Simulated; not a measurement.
# Tl4Sb4S8, r2SCAN: a self-consistent calculation at fixed positions

Program: an electronic-structure code (development build), plane waves with its own PAW datasets. The cell is strained, with displaced atoms. It was generated, and needn't be a real material.

## Input

Lengths are in Å, energies in eV and positions fractional. Keys for the starting density, mixing and convergence are left out.

```yaml
crystal:
  lattice:
    - [6.040697, 0.182321, -0.014338]
    - [-1.236325, 6.157232, 0.00365]
    - [-1.813971, -2.88092, 10.81254]
  atoms:
    - { symbol: Tl, position: [0.568818, 0.293131, 0.668926] }
    - { symbol: Tl, position: [0.436973, 0.693951, 0.327517] }
    - { symbol: Tl, position: [0.122896, 0.340823, 0.934651] }
    - { symbol: Tl, position: [0.93412, 0.733101, 0.065172] }
    - { symbol: Sb, position: [0.597979, 0.237396, 0.152578] }
    - { symbol: Sb, position: [0.389979, 0.79549, 0.835352] }
    - { symbol: Sb, position: [0.065014, 0.214268, 0.408448] }
    - { symbol: Sb, position: [0.9493, 0.76288, 0.590301] }
    - { symbol: S, position: [0.406374, 0.836657, 0.100352] }
    - { symbol: S, position: [0.593401, 0.189275, 0.875479] }
    - { symbol: S, position: [0.976504, 0.223802, 0.18272] }
    - { symbol: S, position: [0.033085, 0.77225, 0.836599] }
    - { symbol: S, position: [0.647905, 0.233177, 0.393169] }
    - { symbol: S, position: [0.350276, 0.805654, 0.625222] }
    - { symbol: S, position: [0.988455, 0.795412, 0.368134] }
    - { symbol: S, position: [0.031455, 0.175626, 0.633958] }
kpoints:
  mp_grid: { grid: [3, 3, 2], shift: [0.0, 0.0, 0.5] }
magnetization:
  spin_polarized: false
scf:
  occupations: { method: fermi_dirac, width: 0.0161 }
  lower_state_search: "off"
hamiltonian:
  pseudopotentials: { kind: paw }
  xc: r2scan
basis:
  ecutwfc: 500
```

## Result

- Free energy: -79080.9645 eV per cell, -4942.5603 eV per atom (its zero depends on the PAW datasets)
- Energy extrapolated to zero smearing: -79080.9645 eV per cell
- Valence electrons: 160
- k-points at the start of the run: 9
- Spin: not polarised

Electrons near each atom are the smooth valence density's integral over a sphere (radii in Å: Tl 1.40, Sb 1.40, S 1.32). The spheres may overlap, only waves up to 11 Å⁻¹ are summed, and the values aren't ionic charges.

| Atom | Electrons |
|---|---|
| Tl 1 | 11.27 |
| Tl 2 | 11.19 |
| Tl 3 | 11.18 |
| Tl 4 | 11.25 |
| Sb 5 | 13.09 |
| Sb 6 | 13.40 |
| Sb 7 | 13.00 |
| Sb 8 | 13.07 |
| S 9 | 5.35 |
| S 10 | 5.36 |
| S 11 | 5.48 |
| S 12 | 5.60 |
| S 13 | 5.26 |
| S 14 | 5.52 |
| S 15 | 5.32 |
| S 16 | 5.34 |

Long-wave Fourier components of the smooth valence density, as its integral over the cell times exp(-iG·r), in electrons:

| h k l | d, Å | Re | Im |
|---|---|---|---|
| 0 0 1 | 10.809 | 0.08 | 1.26 |
| 0 1 0 | 5.991 | 6.41 | 0.92 |
| 0 1 -1 | 5.911 | 6.71 | 0.29 |
| 1 0 0 | 5.820 | 6.49 | -5.44 |
| 1 0 -1 | 5.655 | -18.3 | -1.13 |
| 0 0 2 | 5.404 | -0.64 | -0.17 |
| 0 1 1 | 4.755 | -13.6 | 2.61 |
| 1 0 1 | 4.720 | -0.02 | -3.60 |
| 1 -1 0 | 4.703 | -14.0 | -5.68 |
| 0 1 -2 | 4.638 | -0.22 | 3.05 |
| 1 0 -2 | 4.466 | 6.13 | -0.79 |
| 1 -1 1 | 4.353 | -5.84 | -4.53 |
| 1 -1 -1 | 4.273 | -24.9 | 5.24 |
| 1 1 -1 | 3.968 | -6.62 | 7.87 |

This state isn't known to be the ground state.
